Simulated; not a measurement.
# VF3, r2SCAN: a self-consistent calculation at fixed positions

Program: an electronic-structure code (development build), plane waves with its own PAW datasets. The cell is a known structure type with other elements put in, at an estimated volume. It was generated, and needn't be a real material.

## Input

Lengths are in Å, energies in eV and positions fractional. Keys for the starting density, mixing and convergence are left out.

```yaml
crystal:
  lattice:
    - [3.81389109, 0.0, 0.0]
    - [0.0, 3.81389109, 0.0]
    - [0.0, 0.0, 3.81389109]
  atoms:
    - { symbol: V, position: [0.0, 0.0, 0.0], spin: 2.0 }
    - { symbol: F, position: [0.5, 0.0, 0.0] }
    - { symbol: F, position: [0.0, 0.5, 0.0] }
    - { symbol: F, position: [0.0, 0.0, 0.5] }
kpoints:
  mp_grid: { grid: [5, 5, 5], shift: [0.5, 0.5, 0.5] }
magnetization:
  spin_polarized: true
scf:
  occupations: { method: gaussian, width: 0.0389 }
hamiltonian:
  pseudopotentials: { kind: paw }
  xc: r2scan
basis:
  ecutwfc: 500
```

## Result

- Free energy: -5350.6039 eV per cell, -1337.6510 eV per atom (its zero depends on the PAW datasets)
- Energy extrapolated to zero smearing: -5350.6038 eV per cell
- Valence electrons: 34
- k-points at the start of the run: 63 (the crystal's symmetry wasn't imposed)
- Spin: collinear
- Total spin moment of the cell: about 2.0 μB

Electrons near each atom are the smooth valence density's integral over a sphere (radii in Å: V 1.40, F 0.96). The spheres may overlap, only waves up to 11 Å⁻¹ are summed, and the values aren't ionic charges. The spin moments are the program's own, from other spheres that don't overlap.

| Atom | Electrons | Spin moment, μB |
|---|---|---|
| V 1 | 13.12 | 1.52 |
| F 2 | 6.80 | 0.02 |
| F 3 | 6.80 | 0.02 |
| F 4 | 6.80 | 0.02 |

Long-wave Fourier components of the smooth valence density, as the integral over the cell of the density times exp(-iG·r), in electrons:

| h k l | d, Å | Re | Im |
|---|---|---|---|
| 0 0 1 | 3.814 | 15.4 | 0.00 |
| 0 1 0 | 3.814 | 15.4 | 0.00 |
| 1 0 0 | 3.814 | 15.4 | 0.00 |
| 0 1 1 | 2.697 | 2.36 | 0.00 |
| 0 1 -1 | 2.697 | 2.45 | 0.00 |
| 1 0 1 | 2.697 | 2.45 | 0.00 |
| 1 0 -1 | 2.697 | 2.36 | 0.00 |
| 1 1 0 | 2.697 | 2.36 | 0.00 |
| 1 -1 0 | 2.697 | 2.45 | 0.00 |
| 1 1 1 | 2.202 | -6.87 | 0.00 |
| 1 1 -1 | 2.202 | -6.87 | 0.00 |
| 1 -1 1 | 2.202 | -6.81 | 0.00 |
| 1 -1 -1 | 2.202 | -6.87 | 0.00 |
| 0 0 2 | 1.907 | 16.9 | 0.00 |

A later search on this cell and these settings reached a state 1.4 meV per atom lower, so the state above isn't the ground state.
